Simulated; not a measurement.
# Al6W3, PBE: a self-consistent calculation at fixed positions

Program: an electronic-structure code (development build), plane waves with its own PAW datasets. The cell is a crystal's, with a point defect. It was generated, and needn't be a real material.

## Input

Lengths are in Å, energies in eV and positions fractional. Keys for the starting density, mixing and convergence are left out.

```yaml
crystal:
  lattice:
    - [4.687948, 0.013718, -0.163431]
    - [-2.332094, 3.864903, 0.128938]
    - [-0.227653, 0.075954, 6.514095]
  atoms:
    - { symbol: Al, position: [0.508459, 0.503052, 0.171414] }
    - { symbol: W, position: [0.992507, 0.493381, 0.828903] }
    - { symbol: W, position: [0.491131, 0.996712, 0.506108] }
    - { symbol: Al, position: [0.832989, 0.147117, 0.174338] }
    - { symbol: Al, position: [0.663971, 0.825147, 0.848201] }
    - { symbol: Al, position: [0.822852, 0.660972, 0.507954] }
    - { symbol: W, position: [0.162142, 0.831682, 0.151666] }
    - { symbol: Al, position: [0.320949, 0.152181, 0.820667] }
    - { symbol: Al, position: [0.176093, 0.34361, 0.491768] }
kpoints:
  mp_grid: { grid: [5, 5, 3], shift: [0.5, 0.5, 0.0] }
magnetization:
  spin_polarized: false
scf:
  occupations: { method: fermi_dirac }
  lower_state_search: "off"
hamiltonian:
  pseudopotentials: { kind: paw }
  xc: pbe
basis:
  ecutwfc: 420
```

## Result

- Free energy: -34375.9306 eV per cell, -3819.5478 eV per atom (its zero depends on the PAW datasets)
- Energy extrapolated to zero smearing: -34375.8548 eV per cell
- Valence electrons: 60
- k-points at the start of the run: 38
- Spin: not polarised

Electrons near each atom are the smooth valence density's integral over a sphere (radii in Å: Al 1.40, W 1.40). The spheres may overlap, only waves up to 11 Å⁻¹ are summed, and the values aren't ionic charges.

| Atom | Electrons |
|---|---|
| Al 1 | 2.79 |
| W 2 | 12.99 |
| W 3 | 12.93 |
| Al 4 | 2.91 |
| Al 5 | 2.90 |
| Al 6 | 2.95 |
| W 7 | 13.00 |
| Al 8 | 3.00 |
| Al 9 | 2.87 |

Long-wave Fourier components of the smooth valence density, as its integral over the cell times exp(-iG·r), in electrons:

| h k l | d, Å | Re | Im |
|---|---|---|---|
| 0 0 1 | 6.501 | 0.52 | 1.19 |
| 1 0 0 | 4.018 | 4.38 | -7.20 |
| 1 -1 0 | 3.992 | -20.7 | -7.79 |
| 0 1 0 | 3.871 | 4.12 | 7.20 |
| 1 -1 -1 | 3.517 | 7.11 | 0.55 |
| 1 0 -1 | 3.492 | 19.5 | -6.33 |
| 0 1 1 | 3.362 | -3.16 | -5.64 |
| 1 0 1 | 3.347 | 8.11 | 0.08 |
| 1 -1 1 | 3.297 | -3.20 | -7.50 |
| 0 1 -1 | 3.291 | -14.1 | 12.8 |
| 0 0 2 | 3.250 | 0.90 | -1.49 |
| 1 -1 -2 | 2.614 | 3.29 | 3.35 |
| 1 0 -2 | 2.588 | -5.10 | -1.31 |
| 0 1 2 | 2.519 | 12.7 | -9.11 |

This state isn't known to be the ground state.
